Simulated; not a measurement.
# CsZn4As3, PBE: a self-consistent calculation at fixed positions

Program: an electronic-structure code (development build), plane waves with its own PAW datasets. The cell is strained, with displaced atoms. It was generated, and needn't be a real material.

## Input

Lengths are in Å, energies in eV and positions fractional. Keys for the starting density, mixing and convergence are left out.

```yaml
crystal:
  lattice:
    - [4.256006, -0.025506, 0.03001]
    - [-0.025506, 4.174058, -0.064973]
    - [0.075914, -0.164356, 10.88519]
  atoms:
    - { symbol: Cs, position: [0.986301, 0.003782, 0.501532] }
    - { symbol: Zn, position: [0.007956, 0.501981, 0.158814] }
    - { symbol: Zn, position: [0.501452, 0.989662, 0.157012] }
    - { symbol: Zn, position: [0.006196, 0.479681, 0.847877] }
    - { symbol: Zn, position: [0.495547, 0.996592, 0.841334] }
    - { symbol: As, position: [0.504752, 0.507674, 0.284815] }
    - { symbol: As, position: [0.499693, 0.485832, 0.716394] }
    - { symbol: As, position: [0.996704, 0.986252, 0.002334] }
kpoints:
  mp_grid: { grid: [4, 4, 2], shift: [0.0, 0.5, 0.0] }
magnetization:
  spin_polarized: false
scf:
  occupations: { method: fermi_dirac }
  lower_state_search: "off"
hamiltonian:
  pseudopotentials: { kind: paw }
  xc: pbe
basis:
  ecutwfc: 420
```

## Result

- Free energy: -33517.6897 eV per cell, -4189.7112 eV per atom (its zero depends on the PAW datasets)
- Energy extrapolated to zero smearing: -33517.6852 eV per cell
- Valence electrons: 102
- k-points at the start of the run: 16
- Spin: not polarised

Electrons near each atom are the smooth valence density's integral over a sphere (radii in Å: Cs 1.40, Zn 1.40, As 1.40). The spheres may overlap, only waves up to 11 Å⁻¹ are summed, and the values aren't ionic charges.

| Atom | Electrons |
|---|---|
| Cs 1 | 6.71 |
| Zn 2 | 11.20 |
| Zn 3 | 11.22 |
| Zn 4 | 11.18 |
| Zn 5 | 11.21 |
| As 6 | 14.17 |
| As 7 | 14.16 |
| As 8 | 14.14 |

Long-wave Fourier components of the smooth valence density, as its integral over the cell times exp(-iG·r), in electrons:

| h k l | d, Å | Re | Im |
|---|---|---|---|
| 0 0 1 | 10.880 | 25.8 | -0.32 |
| 0 0 2 | 5.440 | -21.0 | -0.08 |
| 1 0 0 | 4.255 | -7.32 | -0.04 |
| 0 1 0 | 4.172 | -7.20 | 0.15 |
| 1 0 1 | 3.982 | 13.0 | -1.21 |
| 1 0 -1 | 3.945 | 11.9 | -0.37 |
| 0 1 -1 | 3.936 | 8.87 | 0.80 |
| 0 1 1 | 3.857 | 14.9 | 1.26 |
| 0 0 3 | 3.627 | -15.4 | 0.32 |
| 1 0 2 | 3.374 | 34.9 | 0.46 |
| 0 1 -2 | 3.361 | 32.6 | 2.10 |
| 1 0 -2 | 3.330 | 34.3 | 0.80 |
| 0 1 2 | 3.263 | 33.7 | 0.45 |
| 1 -1 0 | 2.997 | -0.29 | 1.25 |

This state isn't known to be the ground state.
